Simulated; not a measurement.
# H3MgK, a composed functional: a self-consistent calculation at fixed positions

Program: an electronic-structure code (development build), plane waves with its own PAW datasets. The cell is strained, with displaced atoms. It was generated, and needn't be a real material.

## Input

Lengths are in Å, energies in eV and positions fractional. Keys for the starting density, mixing and convergence are left out.

```yaml
crystal:
  lattice:
    - [4.136293, -0.013123, -0.036473]
    - [-0.013123, 4.065475, -0.092959]
    - [-0.036473, -0.092959, 4.05477]
  atoms:
    - { symbol: H, position: [0.982992, 0.543369, 0.471646] }
    - { symbol: H, position: [0.490991, 0.009345, 0.485043] }
    - { symbol: H, position: [0.4887, 0.498321, 0.027838] }
    - { symbol: Mg, position: [0.481531, 0.492497, 0.494168] }
    - { symbol: K, position: [0.989568, 0.017504, 0.019535] }
kpoints:
  mp_grid: { grid: [3, 3, 3], shift: [0, 0, 0] }
magnetization:
  spin_polarized: false
scf:
  occupations: { method: fermi_dirac }
hamiltonian:
  pseudopotentials: { kind: paw }
  xc:
    exchange: pbe
    correlation: pbe
    exx: [{ coeff: 0.195, omega: 0.616 }, { coeff: 0.123 }]
basis:
  ecutwfc: 420
```

## Result

The hybrid ran on the mesh above. Its free energy and density were then corrected to a 4×5×5 mesh, by adding the change that a PBE run showed between the two meshes.

- Free energy: -3511.5259 eV per cell, -702.3052 eV per atom (its zero depends on the PAW datasets)
- Valence electrons: 22
- k-points at the start of the run: 14
- Spin: not polarised

Electrons near each atom are the smooth valence density's integral over a sphere (radii in Å: H 0.66, Mg 1.40, K 1.40). The spheres may overlap, only waves up to 11 Å⁻¹ are summed, and the values aren't ionic charges.

| Atom | Electrons |
|---|---|
| H 1 | 0.65 |
| H 2 | 0.66 |
| H 3 | 0.66 |
| Mg 4 | 8.92 |
| K 5 | 7.85 |

Long-wave Fourier components of the smooth valence density, as its integral over the cell times exp(-iG·r), in electrons:

| h k l | d, Å | Re | Im |
|---|---|---|---|
| 1 0 0 | 4.136 | -2.52 | -0.53 |
| 0 1 0 | 4.062 | -2.56 | -0.89 |
| 0 0 1 | 4.051 | -2.60 | -1.50 |
| 0 1 -1 | 2.937 | 11.1 | -0.24 |
| 1 0 -1 | 2.921 | 11.0 | 1.29 |
| 1 -1 0 | 2.908 | 11.0 | 0.99 |
| 1 1 0 | 2.888 | 10.9 | 1.13 |
| 1 0 1 | 2.868 | 10.9 | 0.78 |
| 0 1 1 | 2.805 | 10.7 | -0.46 |
| 1 1 -1 | 2.404 | -0.50 | -0.60 |
| 1 -1 1 | 2.385 | -0.59 | -0.08 |
| 1 -1 -1 | 2.340 | -0.82 | 1.23 |
| 1 1 1 | 2.303 | -0.64 | -1.88 |
| 2 0 0 | 2.068 | 10.4 | 2.01 |

This state isn't known to be the ground state.
